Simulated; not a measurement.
# CoClNa3, r2SCAN0: a self-consistent calculation at fixed positions

Program: an electronic-structure code (development build), plane waves with its own PAW datasets. The cell is a known structure type with other elements put in, at an estimated volume. It was generated, and needn't be a real material.

## Input

Lengths are in Å, energies in eV and positions fractional. Keys for the starting density, mixing and convergence are left out.

```yaml
crystal:
  lattice:
    - [4.55556555, 0.0, 0.0]
    - [0.0, 4.55556555, 0.0]
    - [0.0, 0.0, 4.55556555]
  atoms:
    - { symbol: Co, position: [0.0, 0.0, 0.0], spin: 2.1 }
    - { symbol: Cl, position: [0.5, 0.5, 0.5] }
    - { symbol: Na, position: [0.5, 0.0, 0.0] }
    - { symbol: Na, position: [0.0, 0.5, 0.0] }
    - { symbol: Na, position: [0.0, 0.0, 0.5] }
  symmetry: { detect: false, time_reversal: true }
kpoints:
  mp_grid: { grid: [2, 2, 2], shift: [0, 0, 0] }
magnetization:
  spin_polarized: true
scf:
  occupations: { method: cold, width: 0.0637 }
hamiltonian:
  pseudopotentials: { kind: paw }
  xc: r2scan0
basis:
  ecutwfc: 500
```

## Result

The hybrid ran on the mesh above. Its free energy and density were then corrected to a 4×4×4 mesh, by adding the change that an r2SCAN run showed between the two meshes.

- Free energy: -10675.0311 eV per cell, -2135.0062 eV per atom (its zero depends on the PAW datasets)
- Valence electrons: 51
- k-points at the start of the run: 8
- Spin: collinear
- Total spin moment of the cell: about 2.0 μB

Electrons near each atom are the smooth valence density's integral over a sphere (radii in Å: Co 1.39, Cl 1.28, Na 1.40). The spheres may overlap, only waves up to 11 Å⁻¹ are summed, and the values aren't ionic charges. The spin moments are the program's own, from other spheres that don't overlap.

| Atom | Electrons | Spin moment, μB |
|---|---|---|
| Co 1 | 16.61 | 1.90 |
| Cl 2 | 6.18 | -0.01 |
| Na 3 | 8.58 | 0.02 |
| Na 4 | 8.58 | 0.02 |
| Na 5 | 8.58 | 0.02 |

Long-wave Fourier components of the smooth valence density, as its integral over the cell times exp(-iG·r), in electrons:

| h k l | d, Å | Re | Im |
|---|---|---|---|
| 0 0 1 | 4.556 | 17.2 | 0.00 |
| 0 1 0 | 4.556 | 17.2 | 0.00 |
| 1 0 0 | 4.556 | 17.2 | 0.00 |
| 0 1 1 | 3.221 | 10.3 | 0.00 |
| 0 1 -1 | 3.221 | 10.2 | 0.00 |
| 1 0 1 | 3.221 | 10.3 | 0.00 |
| 1 0 -1 | 3.221 | 10.2 | 0.00 |
| 1 1 0 | 3.221 | 10.3 | 0.00 |
| 1 -1 0 | 3.221 | 10.2 | 0.00 |
| 1 1 1 | 2.630 | -9.75 | 0.00 |
| 1 1 -1 | 2.630 | -9.81 | 0.00 |
| 1 -1 1 | 2.630 | -9.81 | 0.00 |
| 1 -1 -1 | 2.630 | -9.81 | 0.00 |
| 0 0 2 | 2.278 | 30.1 | 0.00 |

This state isn't known to be the ground state.
